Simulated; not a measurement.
# EuIn2As2, a composed functional: a self-consistent calculation at fixed positions

Program: an electronic-structure code (development build), plane waves with its own PAW datasets. The cell is strained, with displaced atoms. It was generated, and needn't be a real material.

## Input

Lengths are in Å, energies in eV and positions fractional. Keys for the starting density, mixing and convergence are left out.

```yaml
crystal:
  lattice:
    - [2.14532, 3.720425, 0.00025]
    - [-2.125999, 3.70927, -0.024932]
    - [0.046157, -2.50633, 9.002587]
  atoms:
    - { symbol: Eu, position: [0.436266, 0.496411, 0.519462], spin: 7.0 }
    - { symbol: In, position: [0.625367, 0.742191, 0.148516] }
    - { symbol: In, position: [0.231432, 0.265685, 0.87233] }
    - { symbol: As, position: [0.181406, 0.101982, 0.309512] }
    - { symbol: As, position: [0.879401, 0.907918, 0.714928] }
kpoints:
  mp_grid: { grid: [5, 5, 2], shift: [0, 0, 0] }
magnetization:
  spin_polarized: true
scf:
  occupations: { method: fermi_dirac }
hamiltonian:
  pseudopotentials: { kind: paw }
  xc: { preset: r2scan0, exx: 0.328 }
basis:
  ecutwfc: 500
```

## Result

- Free energy: -29729.0224 eV per cell, -5945.8045 eV per atom (its zero depends on the PAW datasets)
- Energy extrapolated to zero smearing: -29729.0188 eV per cell
- Valence electrons: 73
- k-points at the start of the run: 26
- Spin: collinear
- Total spin moment of the cell: about 7.0 μB

Electrons near each atom are the smooth valence density's integral over a sphere (radii in Å: Eu 1.40, In 1.40, As 1.40). The spheres may overlap, only waves up to 11 Å⁻¹ are summed, and the values aren't ionic charges. The spin moments are the program's own, from other spheres that don't overlap.

| Atom | Electrons | Spin moment, μB |
|---|---|---|
| Eu 1 | 14.92 | 6.84 |
| In 2 | 11.37 | 0.00 |
| In 3 | 11.27 | 0.01 |
| As 4 | 14.26 | -0.04 |
| As 5 | 14.13 | -0.02 |

Long-wave Fourier components of the smooth valence density, as the integral over the cell of the density times exp(-iG·r), in electrons:

| h k l | d, Å | Re | Im |
|---|---|---|---|
| 0 0 1 | 8.994 | -8.35 | 1.52 |
| 0 0 2 | 4.497 | -11.1 | 0.50 |
| 1 1 -1 | 3.683 | 7.23 | -11.5 |
| 1 0 0 | 3.680 | -2.62 | -9.55 |
| 0 1 0 | 3.654 | 6.02 | -0.83 |
| 0 1 -1 | 3.575 | 4.11 | 1.36 |
| 1 1 0 | 3.575 | -3.93 | -1.90 |
| 1 0 -1 | 3.572 | 9.38 | -3.81 |
| 1 1 -2 | 3.263 | 3.48 | 12.0 |
| 1 0 1 | 3.261 | -1.84 | 11.3 |
| 0 1 1 | 3.222 | 5.05 | -0.29 |
| 0 1 -2 | 3.068 | -44.8 | -6.72 |
| 1 1 1 | 3.050 | -41.0 | -1.99 |
| 1 0 -2 | 3.048 | -38.3 | -12.5 |

This state isn't known to be the ground state.
